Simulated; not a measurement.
# C4Pd3, a composed functional: a self-consistent calculation at fixed positions

Program: an electronic-structure code (development build), plane waves with its own PAW datasets. The cell is a known structure type with other elements put in, then strained and with its atoms displaced. It was generated, and needn't be a real material.

## Input

Lengths are in Å, energies in eV and positions fractional. Keys for the starting density, mixing and convergence are left out.

```yaml
crystal:
  lattice:
    - [0.008791, 3.247957, 0.072869]
    - [4.909167, -1.610754, 0.036248]
    - [1.029333, -0.087576, -4.059989]
  atoms:
    - { symbol: C, position: [0.366862, 0.83606, 0.327123] }
    - { symbol: C, position: [0.533221, 0.122895, 0.673862] }
    - { symbol: Pd, position: [0.028251, 0.999725, 0.009145] }
    - { symbol: C, position: [0.169992, 0.377534, 0.12617] }
    - { symbol: C, position: [0.862276, 0.634353, 0.826904] }
    - { symbol: Pd, position: [0.311293, 0.472419, 0.650078] }
    - { symbol: Pd, position: [0.803088, 0.513484, 0.299169] }
kpoints:
  mp_grid: { grid: [6, 4, 5], shift: [0.0, 0.0, 0.0] }
magnetization:
  spin_polarized: false
scf:
  occupations: { method: fermi_dirac }
  lower_state_search: "off"
hamiltonian:
  pseudopotentials: { kind: paw }
  xc: { exchange: r2scan, correlation: pbesol }
basis:
  ecutwfc: 500
```

## Result

- Free energy: -21973.1340 eV per cell, -3139.0191 eV per atom (its zero depends on the PAW datasets)
- Energy extrapolated to zero smearing: -21973.0864 eV per cell
- Valence electrons: 70
- k-points at the start of the run: 62
- Spin: not polarised

Electrons near each atom are the smooth valence density's integral over a sphere (radii in Å: C 1.06, Pd 1.40). The spheres may overlap, only waves up to 11 Å⁻¹ are summed, and the values aren't ionic charges.

| Atom | Electrons |
|---|---|
| C 1 | 3.83 |
| C 2 | 3.62 |
| Pd 3 | 18.26 |
| C 4 | 4.17 |
| C 5 | 4.00 |
| Pd 6 | 19.03 |
| Pd 7 | 19.17 |

Long-wave Fourier components of the smooth valence density, as its integral over the cell times exp(-iG·r), in electrons:

| h k l | d, Å | Re | Im |
|---|---|---|---|
| 0 1 0 | 4.780 | -15.0 | -0.61 |
| 0 0 1 | 4.072 | 2.16 | -2.30 |
| 0 1 1 | 3.530 | 23.9 | 1.90 |
| 1 0 0 | 3.088 | 9.87 | -3.38 |
| 1 -1 0 | 3.058 | 11.6 | -4.36 |
| 0 1 -1 | 2.796 | 14.8 | -0.90 |
| 1 -1 -1 | 2.594 | 22.0 | -9.52 |
| 1 0 1 | 2.500 | 25.5 | -5.95 |
| 1 0 -1 | 2.423 | 1.01 | 7.15 |
| 0 2 0 | 2.390 | 26.4 | 1.48 |
| 1 -1 1 | 2.320 | -2.62 | 2.72 |
| 0 2 1 | 2.308 | 2.77 | -2.43 |
| 1 1 0 | 2.292 | 3.48 | -0.77 |
| 1 -2 0 | 2.256 | 0.66 | 0.55 |

This state isn't known to be the ground state.
